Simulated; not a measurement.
# I2O6Li2, r2SCAN: a self-consistent calculation at fixed positions

Program: an electronic-structure code (development build), plane waves with its own PAW datasets. The cell is strained, with displaced atoms. It was generated, and needn't be a real material.

## Input

Lengths are in Å, energies in eV and positions fractional. Keys for the starting density, mixing and convergence are left out.

```yaml
crystal:
  lattice:
    - [2.782756, 4.757082, 0.035245]
    - [-2.749317, 4.737776, -0.085086]
    - [0.113594, -0.027165, 5.176585]
  atoms:
    - { symbol: I, position: [0.373573, 0.309652, 0.23958] }
    - { symbol: I, position: [0.656125, 0.663349, 0.729924] }
    - { symbol: O, position: [0.310969, 0.688943, 0.991917] }
    - { symbol: O, position: [0.319778, 0.01483, 0.495056] }
    - { symbol: O, position: [0.006236, 0.346164, 0.004285] }
    - { symbol: O, position: [0.699456, 0.299245, 0.502242] }
    - { symbol: O, position: [0.694315, 0.979333, 0.015882] }
    - { symbol: O, position: [0.993141, 0.667851, 0.494295] }
    - { symbol: Li, position: [0.959161, 0.022846, 0.247319] }
    - { symbol: Li, position: [0.001749, 0.9896, 0.75894] }
kpoints:
  mp_grid: { grid: [4, 4, 4], shift: [0.5, 0.0, 0.0] }
magnetization:
  spin_polarized: false
scf:
  occupations: { method: fermi_dirac }
  lower_state_search: "off"
hamiltonian:
  pseudopotentials: { kind: paw }
  xc: r2scan
basis:
  ecutwfc: 500
```

## Result

- Free energy: -18866.6272 eV per cell, -1886.6627 eV per atom (its zero depends on the PAW datasets)
- Energy extrapolated to zero smearing: -18866.6174 eV per cell
- Valence electrons: 76
- k-points at the start of the run: 32
- Spin: not polarised

Electrons near each atom are the smooth valence density's integral over a sphere (radii in Å: I 1.40, O 0.95, Li 1.40). The spheres may overlap, only waves up to 11 Å⁻¹ are summed, and the values aren't ionic charges.

| Atom | Electrons |
|---|---|
| I 1 | 14.68 |
| I 2 | 14.64 |
| O 3 | 5.51 |
| O 4 | 5.50 |
| O 5 | 5.48 |
| O 6 | 5.57 |
| O 7 | 5.59 |
| O 8 | 5.52 |
| Li 9 | 3.23 |
| Li 10 | 2.96 |

Long-wave Fourier components of the smooth valence density, as the integral over the cell of the density times exp(-iG·r), in electrons:

| h k l | d, Å | Re | Im |
|---|---|---|---|
| 0 0 1 | 5.173 | -0.64 | -0.80 |
| 1 0 0 | 4.793 | -8.85 | 2.39 |
| 0 1 0 | 4.762 | -5.70 | -0.80 |
| 1 1 0 | 4.747 | -6.84 | 0.92 |
| 0 1 -1 | 3.581 | 20.0 | 2.38 |
| 1 0 1 | 3.574 | -15.4 | -0.78 |
| 1 1 -1 | 3.516 | -19.9 | 1.67 |
| 1 1 1 | 3.479 | 20.5 | 2.93 |
| 1 0 -1 | 3.460 | 16.0 | -3.71 |
| 0 1 1 | 3.431 | -19.7 | -2.01 |
| 1 -1 0 | 2.764 | 8.04 | -2.15 |
| 2 1 0 | 2.755 | 7.85 | -0.41 |
| 1 2 0 | 2.738 | 10.7 | 1.70 |
| 0 0 2 | 2.586 | 3.30 | -3.34 |

This state isn't known to be the ground state.
